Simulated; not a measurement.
# O2Er2Se, PBE: a self-consistent calculation at fixed positions

Program: an electronic-structure code (development build), plane waves with its own PAW datasets. The cell matches entry 2310837 of the Crystallography Open Database, at 0.975 times its volume per atom.

## Input

Lengths are in Å, energies in eV and positions fractional. Keys for the starting density, mixing and convergence are left out.

```yaml
crystal:
  lattice:
    - [3.759553, 0.0, 0.0]
    - [-1.879776, 3.25587, 0.0]
    - [0.0, 0.0, 6.685302]
  atoms:
    - { symbol: O, position: [0.3333, 0.6667, 0.62] }
    - { symbol: O, position: [0.6667, 0.3333, 0.38] }
    - { symbol: Er, position: [0.3333, 0.6667, 0.29] }
    - { symbol: Er, position: [0.6667, 0.3333, 0.71] }
    - { symbol: Se, position: [0.0, 0.0, 0.0] }
kpoints:
  mp_grid: { grid: [6, 6, 3], shift: [0.0, 0.0, 0.5] }
magnetization:
  spin_polarized: false
scf:
  occupations: { method: fermi_dirac, width: 0.0125 }
  lower_state_search: "off"
hamiltonian:
  pseudopotentials: { kind: paw }
  xc: pbe
basis:
  ecutwfc: 420
```

## Result

- Free energy: -30783.7938 eV per cell, -6156.7588 eV per atom (its zero depends on the PAW datasets)
- Energy extrapolated to zero smearing: -30783.7813 eV per cell
- Valence electrons: 72
- k-points at the start of the run: 34
- Spin: not polarised

Electrons near each atom are the smooth valence density's integral over a sphere (radii in Å: O 0.95, Er 1.40, Se 1.40). The spheres may overlap, only waves up to 11 Å⁻¹ are summed, and the values aren't ionic charges.

| Atom | Electrons |
|---|---|
| O 1 | 5.71 |
| O 2 | 5.71 |
| Er 3 | 20.16 |
| Er 4 | 20.16 |
| Se 5 | 15.16 |

Long-wave Fourier components of the smooth valence density, as its integral over the cell times exp(-iG·r), in electrons:

| h k l | d, Å | Re | Im |
|---|---|---|---|
| 0 0 1 | 6.685 | -3.46 | 0.00 |
| 0 0 2 | 3.343 | -14.9 | 0.00 |
| 0 1 0 | 3.256 | -8.58 | 0.00 |
| 1 0 0 | 3.256 | -8.58 | 0.00 |
| 1 -1 0 | 3.256 | -8.61 | 0.00 |
| 0 1 1 | 2.927 | 36.3 | 0.00 |
| 0 1 -1 | 2.927 | -1.09 | 0.00 |
| 1 0 1 | 2.927 | -1.09 | 0.00 |
| 1 0 -1 | 2.927 | 36.3 | 0.00 |
| 1 -1 1 | 2.927 | 36.3 | 0.00 |
| 1 -1 -1 | 2.927 | -1.07 | 0.00 |
| 0 1 2 | 2.332 | 15.6 | 0.00 |
| 0 1 -2 | 2.332 | 22.9 | 0.00 |
| 1 0 2 | 2.332 | 22.9 | 0.00 |

This state isn't known to be the ground state.
